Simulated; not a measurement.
# Ag6TeCs2, revPBE: a self-consistent calculation at fixed positions

Program: an electronic-structure code (development build), plane waves with its own PAW datasets. The cell is a known structure type with other elements put in, at an estimated volume, with no exact symmetry. It was generated, and needn't be a real material.

## Input

Lengths are in Å, energies in eV and positions fractional. Keys for the starting density, mixing and convergence are left out.

```yaml
crystal:
  lattice:
    - [0.12829055, 5.04566929, 5.13056009]
    - [5.05896216, 0.21901456, 5.03983608]
    - [5.23116192, 5.12714604, 0.0468148]
  atoms:
    - { symbol: Ag, position: [0.743618, 0.232669, 0.258602] }
    - { symbol: Ag, position: [0.266076, 0.724145, 0.244133] }
    - { symbol: Ag, position: [0.234057, 0.758493, 0.748677] }
    - { symbol: Ag, position: [0.765936, 0.244908, 0.730454] }
    - { symbol: Ag, position: [0.257382, 0.247978, 0.729042] }
    - { symbol: Ag, position: [0.744323, 0.754817, 0.244246] }
    - { symbol: Te, position: [0.014039, 0.973171, 0.001469] }
    - { symbol: Cs, position: [0.237295, 0.284858, 0.239512] }
    - { symbol: Cs, position: [0.751298, 0.754414, 0.75557] }
kpoints:
  mp_grid: { grid: [3, 3, 3], shift: [0.0, 0.0, 0.5] }
magnetization:
  spin_polarized: false
scf:
  occupations: { method: fermi_dirac, width: 0.0411 }
  lower_state_search: "off"
hamiltonian:
  pseudopotentials: { kind: paw }
  xc: revpbe
basis:
  ecutwfc: 420
```

## Result

- Free energy: -63914.0297 eV per cell, -7101.5589 eV per atom (its zero depends on the PAW datasets)
- Energy extrapolated to zero smearing: -63914.0054 eV per cell
- Valence electrons: 148
- k-points at the start of the run: 14
- Spin: not polarised

Electrons near each atom are the smooth valence density's integral over a sphere (radii in Å: Ag 1.40, Te 1.40, Cs 1.40). The spheres may overlap, only waves up to 11 Å⁻¹ are summed, and the values aren't ionic charges.

| Atom | Electrons |
|---|---|
| Ag 1 | 18.00 |
| Ag 2 | 18.07 |
| Ag 3 | 18.12 |
| Ag 4 | 18.00 |
| Ag 5 | 17.99 |
| Ag 6 | 18.06 |
| Te 7 | 14.56 |
| Cs 8 | 6.73 |
| Cs 9 | 6.72 |

Long-wave Fourier components of the smooth valence density, as its integral over the cell times exp(-iG·r), in electrons:

| h k l | d, Å | Re | Im |
|---|---|---|---|
| 1 1 1 | 5.971 | 16.0 | 1.11 |
| 0 0 1 | 5.895 | 10.1 | -0.36 |
| 1 0 0 | 5.769 | 13.6 | -1.08 |
| 0 1 0 | 5.631 | 13.2 | 2.20 |
| 0 1 1 | 5.074 | 33.0 | 11.3 |
| 1 1 0 | 5.060 | 33.6 | 5.60 |
| 1 0 1 | 4.969 | 33.5 | 2.89 |
| 1 1 2 | 3.661 | -9.40 | -1.36 |
| 1 0 -1 | 3.601 | -9.57 | -5.89 |
| 2 1 1 | 3.596 | -9.65 | 2.49 |
| 1 2 1 | 3.565 | -10.1 | 1.28 |
| 0 1 -1 | 3.497 | -9.71 | 4.33 |
| 1 -1 0 | 3.448 | -9.25 | 2.86 |
| 0 1 2 | 3.105 | 5.49 | 0.88 |

This state isn't known to be the ground state.
